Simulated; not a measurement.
# K4Rh4, a composed functional: a self-consistent calculation at fixed positions

Program: an electronic-structure code (development build), plane waves with its own PAW datasets. The cell is a known structure type with other elements put in, at an estimated volume. It was generated, and needn't be a real material.

## Input

Lengths are in Å, energies in eV and positions fractional. Keys for the starting density, mixing and convergence are left out.

```yaml
crystal:
  lattice:
    - [7.156565, 0.0, 0.0]
    - [0.0, 4.155834, 0.0]
    - [0.0, 0.0, 7.378389]
  atoms:
    - { symbol: K, position: [0.08454, 0.74738, 0.98765] }
    - { symbol: K, position: [0.58454, 0.25262, 0.98765] }
    - { symbol: K, position: [0.91546, 0.25262, 0.48765] }
    - { symbol: K, position: [0.41546, 0.74738, 0.48765] }
    - { symbol: Rh, position: [0.24904, 0.24785, 0.73788] }
    - { symbol: Rh, position: [0.74904, 0.75215, 0.73788] }
    - { symbol: Rh, position: [0.75096, 0.75215, 0.23788] }
    - { symbol: Rh, position: [0.25096, 0.24785, 0.23788] }
kpoints:
  mp_grid: { grid: [3, 4, 3], shift: [0.0, 0.0, 0.0] }
magnetization:
  spin_polarized: false
scf:
  occupations: { method: fermi_dirac }
  lower_state_search: "off"
hamiltonian:
  pseudopotentials: { kind: paw }
  xc: { exchange: r2scan, correlation: pbe }
basis:
  ecutwfc: 500
```

## Result

- Free energy: -31816.1444 eV per cell, -3977.0180 eV per atom (its zero depends on the PAW datasets)
- Energy extrapolated to zero smearing: -31815.8945 eV per cell
- Valence electrons: 104
- k-points at the start of the run: 12
- Spin: not polarised

Electrons near each atom are the smooth valence density's integral over a sphere (radii in Å: K 1.40, Rh 1.40). The spheres may overlap, only waves up to 11 Å⁻¹ are summed, and the values aren't ionic charges.

| Atom | Electrons |
|---|---|
| K 1 | 7.97 |
| K 2 | 7.97 |
| K 3 | 7.97 |
| K 4 | 7.97 |
| Rh 5 | 15.98 |
| Rh 6 | 15.98 |
| Rh 7 | 15.98 |
| Rh 8 | 15.98 |

Long-wave Fourier components of the smooth valence density, as its integral over the cell times exp(-iG·r), in electrons:

| h k l | d, Å | Re | Im |
|---|---|---|---|
| 0 1 0 | 4.156 | 0.30 | 0.00 |
| 0 0 2 | 3.689 | -26.1 | -3.93 |
| 1 1 0 | 3.594 | -37.4 | 0.00 |
| 1 -1 0 | 3.594 | 37.4 | 0.00 |
| 2 0 0 | 3.578 | -37.8 | 0.00 |
| 1 1 1 | 3.231 | -1.16 | 18.5 |
| 1 1 -1 | 3.231 | 1.16 | 18.5 |
| 1 -1 1 | 3.231 | 1.16 | -18.5 |
| 1 -1 -1 | 3.231 | -1.16 | -18.5 |
| 2 0 1 | 3.220 | 2.00 | -18.6 |
| 2 0 -1 | 3.220 | -2.00 | -18.6 |
| 0 1 2 | 2.759 | -0.84 | -0.13 |
| 0 1 -2 | 2.759 | -0.84 | 0.13 |
| 2 1 0 | 2.712 | -0.68 | 0.00 |

This state isn't known to be the ground state.
